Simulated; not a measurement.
# S8Pd2P2Na2, PBE: a self-consistent calculation at fixed positions

Program: an electronic-structure code (development build), plane waves with its own PAW datasets. The cell is disordered. It was generated, and needn't be a real material.

## Input

Lengths are in Å, energies in eV and positions fractional. Keys for the starting density, mixing and convergence are left out.

```yaml
crystal:
  lattice:
    - [7.859847, 0.744437, 0.015973]
    - [-0.265748, 6.139808, -0.454105]
    - [-0.630771, 0.307793, 7.31747]
  atoms:
    - { symbol: S, position: [0.435873, 0.576446, 0.274228] }
    - { symbol: S, position: [0.691983, 0.252812, 0.914415] }
    - { symbol: S, position: [0.981123, 0.281793, 0.733097] }
    - { symbol: S, position: [0.322837, 0.333336, 0.758244] }
    - { symbol: S, position: [0.537289, 0.076968, 0.5117] }
    - { symbol: S, position: [0.637868, 0.912551, 0.185976] }
    - { symbol: S, position: [0.189644, 0.047714, 0.475046] }
    - { symbol: S, position: [0.017517, 0.565863, 0.023335] }
    - { symbol: Pd, position: [0.078696, 0.035344, 0.074771] }
    - { symbol: Pd, position: [0.833308, 0.847321, 0.738985] }
    - { symbol: P, position: [0.595948, 0.499403, 0.616483] }
    - { symbol: P, position: [0.112319, 0.624781, 0.536811] }
    - { symbol: Na, position: [0.827578, 0.340997, 0.324418] }
    - { symbol: Na, position: [0.388112, 0.83361, 0.833793] }
kpoints:
  mp_grid: { grid: [3, 3, 3], shift: [0.5, 0.0, 0.5] }
magnetization:
  spin_polarized: false
scf:
  occupations: { method: fermi_dirac }
  lower_state_search: "off"
hamiltonian:
  pseudopotentials: { kind: paw }
  xc: pbe
basis:
  ecutwfc: 420
```

## Result

- Free energy: -25637.1446 eV per cell, -1831.2246 eV per atom (its zero depends on the PAW datasets)
- Energy extrapolated to zero smearing: -25636.9457 eV per cell
- Valence electrons: 112
- k-points at the start of the run: 14
- Spin: not polarised

Electrons near each atom are the smooth valence density's integral over a sphere (radii in Å: S 1.32, Pd 1.40, P 1.39, Na 1.40). The spheres may overlap, only waves up to 11 Å⁻¹ are summed, and the values aren't ionic charges.

| Atom | Electrons |
|---|---|
| S 1 | 4.86 |
| S 2 | 4.92 |
| S 3 | 4.91 |
| S 4 | 4.92 |
| S 5 | 4.87 |
| S 6 | 4.86 |
| S 7 | 4.91 |
| S 8 | 4.89 |
| Pd 9 | 16.82 |
| Pd 10 | 16.81 |
| P 11 | 3.88 |
| P 12 | 3.79 |
| Na 13 | 8.16 |
| Na 14 | 8.15 |

Long-wave Fourier components of the smooth valence density, as the integral over the cell of the density times exp(-iG·r), in electrons:

| h k l | d, Å | Re | Im |
|---|---|---|---|
| 1 0 0 | 7.861 | 15.2 | 6.71 |
| 0 0 1 | 7.326 | 7.33 | 14.3 |
| 0 1 0 | 6.153 | 18.8 | 1.72 |
| 1 0 -1 | 5.581 | 16.5 | -3.81 |
| 1 0 1 | 5.162 | 6.19 | -5.68 |
| 1 1 0 | 4.964 | 7.45 | -6.47 |
| 0 1 -1 | 4.768 | 22.4 | -1.64 |
| 1 -1 0 | 4.734 | 9.34 | 1.63 |
| 0 1 1 | 4.657 | -0.57 | 6.26 |
| 1 1 -1 | 4.247 | 23.7 | 6.24 |
| 1 -1 -1 | 4.029 | 8.17 | -6.50 |
| 1 1 1 | 3.984 | -7.95 | -17.9 |
| 2 0 0 | 3.930 | 3.79 | 4.03 |
| 1 -1 1 | 3.925 | 4.31 | 9.32 |

This state isn't known to be the ground state.
